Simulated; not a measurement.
# SnYbPt2, PBE: a self-consistent calculation at fixed positions

Program: an electronic-structure code (development build), plane waves with its own PAW datasets. The cell is a known structure type with other elements put in, then strained and with its atoms displaced. It was generated, and needn't be a real material.

## Input

Lengths are in Å, energies in eV and positions fractional. Keys for the starting density, mixing and convergence are left out.

```yaml
crystal:
  lattice:
    - [-0.029381, 3.384256, 3.361404]
    - [3.355549, -0.05826, 3.390282]
    - [3.299122, 3.356707, -0.001832]
  atoms:
    - { symbol: Sn, position: [0.013704, 0.022226, 0.968677] }
    - { symbol: Yb, position: [0.56183, 0.537971, 0.464424] }
    - { symbol: Pt, position: [0.249373, 0.223107, 0.250358] }
    - { symbol: Pt, position: [0.781425, 0.766988, 0.767678] }
kpoints:
  mp_grid: { grid: [5, 5, 5], shift: [0.0, 0.0, 0.0] }
magnetization:
  spin_polarized: false
scf:
  occupations: { method: fermi_dirac }
  lower_state_search: "off"
hamiltonian:
  pseudopotentials: { kind: paw }
  xc: pbe
basis:
  ecutwfc: 420
```

## Result

- Free energy: -44867.8320 eV per cell, -11216.9580 eV per atom (its zero depends on the PAW datasets)
- Energy extrapolated to zero smearing: -44867.7403 eV per cell
- Valence electrons: 74
- k-points at the start of the run: 63
- Spin: not polarised

Electrons near each atom are the smooth valence density's integral over a sphere (radii in Å: Sn 1.40, Yb 1.40, Pt 1.40). The spheres may overlap, only waves up to 11 Å⁻¹ are summed, and the values aren't ionic charges.

| Atom | Electrons |
|---|---|
| Sn 1 | 12.31 |
| Yb 2 | 22.28 |
| Pt 3 | 17.04 |
| Pt 4 | 17.03 |

Long-wave Fourier components of the smooth valence density, as its integral over the cell times exp(-iG·r), in electrons:

| h k l | d, Å | Re | Im |
|---|---|---|---|
| 0 1 0 | 3.950 | -4.83 | 3.21 |
| 1 0 0 | 3.905 | -4.89 | 6.02 |
| 0 0 1 | 3.862 | -7.19 | -2.33 |
| 1 1 1 | 3.860 | -15.0 | 8.00 |
| 1 0 1 | 3.399 | 2.65 | 1.78 |
| 1 1 0 | 3.377 | -0.45 | -10.8 |
| 0 1 1 | 3.341 | 2.85 | 0.86 |
| 1 -1 0 | 2.413 | 37.3 | -3.92 |
| 0 1 -1 | 2.406 | 35.6 | -6.90 |
| 2 1 1 | 2.385 | 31.3 | -14.0 |
| 1 2 1 | 2.384 | 32.7 | -10.8 |
| 1 0 -1 | 2.366 | 34.0 | -10.4 |
| 1 1 2 | 2.353 | 35.1 | -4.19 |
| 1 -1 1 | 2.066 | -6.63 | 0.43 |

This state isn't known to be the ground state.
